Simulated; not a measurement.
# Ni6S4, r2SCAN: a self-consistent calculation at fixed positions

Program: an electronic-structure code (development build), plane waves with its own PAW datasets. The cell is strained, with displaced atoms. It was generated, and needn't be a real material.

## Input

Lengths are in Å, energies in eV and positions fractional. Keys for the starting density, mixing and convergence are left out.

```yaml
crystal:
  lattice:
    - [4.002063, 0.054382, -0.026707]
    - [0.101503, 4.180191, 4.221312]
    - [-0.080591, -3.967646, 4.084212]
  atoms:
    - { symbol: Ni, position: [0.522261, 0.503038, 0.260617], spin: 2.0 }
    - { symbol: Ni, position: [0.495009, 0.001054, 0.767174], spin: 2.0 }
    - { symbol: Ni, position: [0.772558, 0.859148, 0.3746], spin: 2.0 }
    - { symbol: Ni, position: [0.74885, 0.379906, 0.8689], spin: 2.0 }
    - { symbol: Ni, position: [0.257227, 0.123672, 0.373328], spin: 2.0 }
    - { symbol: Ni, position: [0.241678, 0.609422, 0.872785], spin: 2.0 }
    - { symbol: S, position: [0.238717, 0.26512, 0.983563] }
    - { symbol: S, position: [0.223644, 0.760759, 0.510293] }
    - { symbol: S, position: [0.734963, 0.746161, 0.999337] }
    - { symbol: S, position: [0.764563, 0.250763, 0.51648] }
kpoints:
  mp_grid: { grid: [5, 3, 3], shift: [0.5, 0.5, 0.0] }
magnetization:
  spin_polarized: true
scf:
  occupations: { method: fermi_dirac, width: 0.055 }
hamiltonian:
  pseudopotentials: { kind: paw }
  xc: r2scan
basis:
  ecutwfc: 500
```

## Result

- Free energy: -38698.6181 eV per cell, -3869.8618 eV per atom (its zero depends on the PAW datasets)
- Energy extrapolated to zero smearing: -38698.5963 eV per cell
- Valence electrons: 132
- k-points at the start of the run: 23
- Spin: collinear, with every site's spin moment under 0.01 μB

Electrons near each atom are the smooth valence density's integral over a sphere (radii in Å: Ni 1.38, S 1.32). The spheres may overlap, only waves up to 11 Å⁻¹ are summed, and the values aren't ionic charges.

| Atom | Electrons |
|---|---|
| Ni 1 | 17.92 |
| Ni 2 | 18.03 |
| Ni 3 | 18.15 |
| Ni 4 | 18.31 |
| Ni 5 | 17.96 |
| Ni 6 | 18.27 |
| S 7 | 5.75 |
| S 8 | 5.77 |
| S 9 | 5.70 |
| S 10 | 5.63 |

Long-wave Fourier components of the smooth valence density, as its integral over the cell times exp(-iG·r), in electrons:

| h k l | d, Å | Re | Im |
|---|---|---|---|
| 0 1 0 | 5.939 | -2.85 | 0.59 |
| 0 0 1 | 5.691 | 0.21 | 1.68 |
| 0 1 1 | 4.150 | -26.0 | -2.08 |
| 0 1 -1 | 4.069 | -30.6 | -0.34 |
| 1 0 0 | 4.000 | -27.2 | 1.56 |
| 1 1 0 | 3.353 | -1.97 | -0.94 |
| 1 0 -1 | 3.318 | -4.15 | 0.11 |
| 1 -1 0 | 3.284 | 2.38 | -5.14 |
| 1 0 1 | 3.229 | 0.24 | -0.94 |
| 0 2 0 | 2.970 | 18.1 | -0.02 |
| 1 1 -1 | 2.905 | 15.1 | 0.70 |
| 1 -1 -1 | 2.888 | -16.4 | 57.6 |
| 1 1 1 | 2.872 | 11.3 | -0.24 |
| 0 0 2 | 2.846 | -18.6 | 57.3 |

This state isn't known to be the ground state.
